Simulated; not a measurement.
# B2Te4, r2SCAN: a self-consistent calculation at fixed positions

Program: an electronic-structure code (development build), plane waves with its own PAW datasets. The cell is a slab in vacuum. It was generated, and needn't be a real material.

## Input

Lengths are in Å, energies in eV and positions fractional. Keys for the starting density, mixing and convergence are left out.

```yaml
crystal:
  lattice:
    - [13.691676, 0.0, 0.0]
    - [-0.027243, 3.381152, 0.0]
    - [0.0, 0.0, 18.15670909]
  atoms:
    - { symbol: B, position: [0.250893, 0.528605, 0.49531709] }
    - { symbol: B, position: [0.767326, 0.965413, 0.52329894] }
    - { symbol: Te, position: [0.630524, 0.458309, 0.49559736] }
    - { symbol: Te, position: [0.154186, 0.02278, 0.53185349] }
    - { symbol: Te, position: [0.869779, 0.542519, 0.46814651] }
    - { symbol: Te, position: [0.386906, 0.018303, 0.52364708] }
kpoints:
  mp_grid: { grid: [2, 5, 1], shift: [0.0, 0.0, 0.0] }
magnetization:
  spin_polarized: false
scf:
  occupations: { method: fermi_dirac }
  lower_state_search: "off"
hamiltonian:
  pseudopotentials: { kind: paw }
  xc: r2scan
efield:
  axis: 3
  dipole_correction: true
basis:
  ecutwfc: 500
```

## Result

- Free energy: -28285.8931 eV per cell, -4714.3155 eV per atom (its zero depends on the PAW datasets)
- Energy extrapolated to zero smearing: -28285.8325 eV per cell
- Valence electrons: 70
- k-points at the start of the run: 6
- Spin: not polarised

Electrons near each atom are the smooth valence density's integral over a sphere (radii in Å: B 1.15, Te 1.40). The spheres may overlap, only waves up to 11 Å⁻¹ are summed, and the values aren't ionic charges.

| Atom | Electrons |
|---|---|
| B 1 | 2.50 |
| B 2 | 2.34 |
| Te 3 | 13.92 |
| Te 4 | 14.16 |
| Te 5 | 14.05 |
| Te 6 | 13.93 |

Long-wave Fourier components of the smooth valence density, as its integral over the cell times exp(-iG·r), in electrons:

| h k l | d, Å | Re | Im |
|---|---|---|---|
| 0 0 1 | 18.157 | -67.8 | 2.23 |
| 1 0 0 | 13.691 | -2.71 | -0.23 |
| 1 0 1 | 10.932 | 8.88 | -1.61 |
| 1 0 -1 | 10.932 | -3.09 | 1.85 |
| 0 0 2 | 9.078 | 61.8 | -4.15 |
| 1 0 2 | 7.566 | -14.6 | 3.41 |
| 1 0 -2 | 7.566 | 7.77 | -3.06 |
| 2 0 0 | 6.846 | -9.85 | 1.39 |
| 2 0 1 | 6.405 | 12.4 | -1.93 |
| 2 0 -1 | 6.405 | 6.69 | -0.45 |
| 0 0 3 | 6.052 | -53.1 | 5.55 |
| 1 0 3 | 5.535 | 19.1 | -4.95 |
| 1 0 -3 | 5.535 | -10.9 | 3.74 |
| 2 0 2 | 5.466 | -13.9 | 2.01 |

This state isn't known to be the ground state.
